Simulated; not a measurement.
# Tl4Pd2Na2EuRhAl4Si2, a composed functional: a self-consistent calculation at fixed positions

Program: an electronic-structure code (development build), plane waves with its own PAW datasets. The cell is a stack of two films. It was generated, and needn't be a real material.

## Input

Lengths are in Å, energies in eV and positions fractional. Keys for the starting density, mixing and convergence are left out.

```yaml
crystal:
  lattice:
    - [8.229472, 0.045207, 0.066357]
    - [0.023832, 4.231567, -0.016725]
    - [0.081928, -0.039171, 10.134257]
  atoms:
    - { symbol: Tl, position: [0.102101, 0.010386, 0.102595] }
    - { symbol: Tl, position: [0.594253, 0.003328, 0.426967] }
    - { symbol: Tl, position: [0.188787, 0.020797, 0.416479] }
    - { symbol: Tl, position: [0.698902, 0.981904, 0.098894] }
    - { symbol: Pd, position: [0.401247, 0.516915, 0.491424] }
    - { symbol: Pd, position: [0.884086, 0.527009, 0.031247] }
    - { symbol: Na, position: [0.885233, 0.492238, 0.328091] }
    - { symbol: Na, position: [0.398502, 0.497114, 0.190064] }
    - { symbol: Eu, position: [0.165834, 0.747259, 0.65024] }
    - { symbol: Rh, position: [0.636528, 0.767527, 0.651232] }
    - { symbol: Al, position: [0.80939, 0.73706, 0.852694] }
    - { symbol: Al, position: [0.812396, 0.256359, 0.640245] }
    - { symbol: Al, position: [0.484103, 0.753821, 0.854433] }
    - { symbol: Al, position: [0.471985, 0.252584, 0.646703] }
    - { symbol: Si, position: [0.009842, 0.270019, 0.861649] }
    - { symbol: Si, position: [0.290044, 0.25058, 0.844145] }
kpoints:
  mp_grid: { grid: [3, 4, 2], shift: [0.5, 0.5, 0.0] }
magnetization:
  spin_polarized: false
scf:
  occupations: { method: fermi_dirac }
  lower_state_search: "off"
hamiltonian:
  pseudopotentials: { kind: paw }
  xc: { exchange: { rpbe: 0.49, rpw86: 0.51 }, correlation: lyp }
basis:
  ecutwfc: 420
```

## Result

- Free energy: -81577.6678 eV per cell, -5098.6042 eV per atom (its zero depends on the PAW datasets)
- Energy extrapolated to zero smearing: -81577.4029 eV per cell
- Valence electrons: 160
- k-points at the start of the run: 12
- Spin: not polarised

Electrons near each atom are the smooth valence density's integral over a sphere (radii in Å: Tl 1.40, Pd 1.40, Na 1.40, Eu 1.40, Rh 1.40, Al 1.40, Si 1.40). The spheres may overlap, only waves up to 11 Å⁻¹ are summed, and the values aren't ionic charges.

| Atom | Electrons |
|---|---|
| Tl 1 | 11.35 |
| Tl 2 | 11.55 |
| Tl 3 | 11.46 |
| Tl 4 | 11.43 |
| Pd 5 | 17.75 |
| Pd 6 | 17.76 |
| Na 7 | 8.25 |
| Na 8 | 8.23 |
| Eu 9 | 14.94 |
| Rh 10 | 16.68 |
| Al 11 | 2.64 |
| Al 12 | 2.06 |
| Al 13 | 2.15 |
| Al 14 | 3.12 |
| Si 15 | 3.67 |
| Si 16 | 3.47 |

Long-wave Fourier components of the smooth valence density, as its integral over the cell times exp(-iG·r), in electrons:

| h k l | d, Å | Re | Im |
|---|---|---|---|
| 0 0 1 | 10.133 | -17.6 | -5.69 |
| 1 0 0 | 8.228 | -4.31 | 0.79 |
| 1 0 1 | 6.439 | 34.1 | 16.4 |
| 1 0 -1 | 6.338 | 29.2 | 26.0 |
| 0 0 2 | 5.066 | 24.7 | -27.0 |
| 1 0 2 | 4.346 | 4.31 | 1.52 |
| 1 0 -2 | 4.283 | -6.30 | 1.51 |
| 0 1 0 | 4.231 | -5.75 | 23.8 |
| 2 0 0 | 4.114 | -5.56 | -7.42 |
| 0 1 -1 | 3.916 | 16.2 | -10.0 |
| 0 1 1 | 3.893 | -18.3 | -12.6 |
| 2 0 1 | 3.834 | 18.6 | 9.86 |
| 2 0 -1 | 3.791 | -16.7 | 19.2 |
| 1 1 0 | 3.780 | -4.06 | -4.88 |

This state isn't known to be the ground state.
